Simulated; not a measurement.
# NZnLi, PBE: a self-consistent calculation at fixed positions

Program: an electronic-structure code (development build), plane waves with its own PAW datasets. The cell is a slab in vacuum. It was generated, and needn't be a real material.

## Input

Lengths are in Å, energies in eV and positions fractional. Keys for the starting density, mixing and convergence are left out.

```yaml
crystal:
  lattice:
    - [3.465839, 0.0, 0.0]
    - [1.770693, -3.008133, 0.0]
    - [0.0, 0.0, 19.20649104]
  atoms:
    - { symbol: "N", position: [0.064514, 0.021119, 0.44255872] }
    - { symbol: Zn, position: [0.07615, 0.023008, 0.55744129] }
    - { symbol: Li, position: [0.41188, 0.370262, 0.47802754] }
kpoints:
  mp_grid: { grid: [6, 6, 1], shift: [0.5, 0.5, 0.0] }
magnetization:
  spin_polarized: false
scf:
  occupations: { method: cold, width: 0.0293 }
  lower_state_search: "off"
hamiltonian:
  pseudopotentials: { kind: paw }
  xc: pbe
efield:
  axis: 3
  dipole_correction: true
basis:
  ecutwfc: 420
```

## Result

- Free energy: -3903.8526 eV per cell, -1301.2842 eV per atom (its zero depends on the PAW datasets)
- Energy extrapolated to zero smearing: -3903.8522 eV per cell
- Valence electrons: 20
- k-points at the start of the run: 18
- Spin: not polarised

Electrons near each atom are the smooth valence density's integral over a sphere (radii in Å: N 1.02, Zn 1.40, Li 1.40). The spheres may overlap, only waves up to 11 Å⁻¹ are summed, and the values aren't ionic charges.

| Atom | Electrons |
|---|---|
| N 1 | 4.34 |
| Zn 2 | 10.96 |
| Li 3 | 3.19 |

Long-wave Fourier components of the smooth valence density, as its integral over the cell times exp(-iG·r), in electrons:

| h k l | d, Å | Re | Im |
|---|---|---|---|
| 0 0 1 | 19.206 | -18.6 | 1.98 |
| 0 0 2 | 9.603 | 14.9 | -3.54 |
| 0 0 3 | 6.402 | -9.59 | 4.41 |
| 0 0 4 | 4.802 | 3.85 | -4.52 |
| 0 0 5 | 3.841 | 1.38 | 3.94 |
| 0 0 6 | 3.201 | -5.42 | -2.81 |
| 1 1 0 | 3.019 | 10.0 | -4.79 |
| 0 1 0 | 3.008 | 10.3 | -2.96 |
| 1 0 0 | 2.987 | 8.86 | -6.07 |
| 1 1 1 | 2.983 | -7.98 | 5.72 |
| 1 1 -1 | 2.983 | -10.7 | 2.99 |
| 0 1 1 | 2.972 | -9.39 | 4.78 |
| 0 1 -1 | 2.972 | -9.59 | 0.87 |
| 1 0 1 | 2.951 | -7.36 | 7.47 |

This state isn't known to be the ground state.
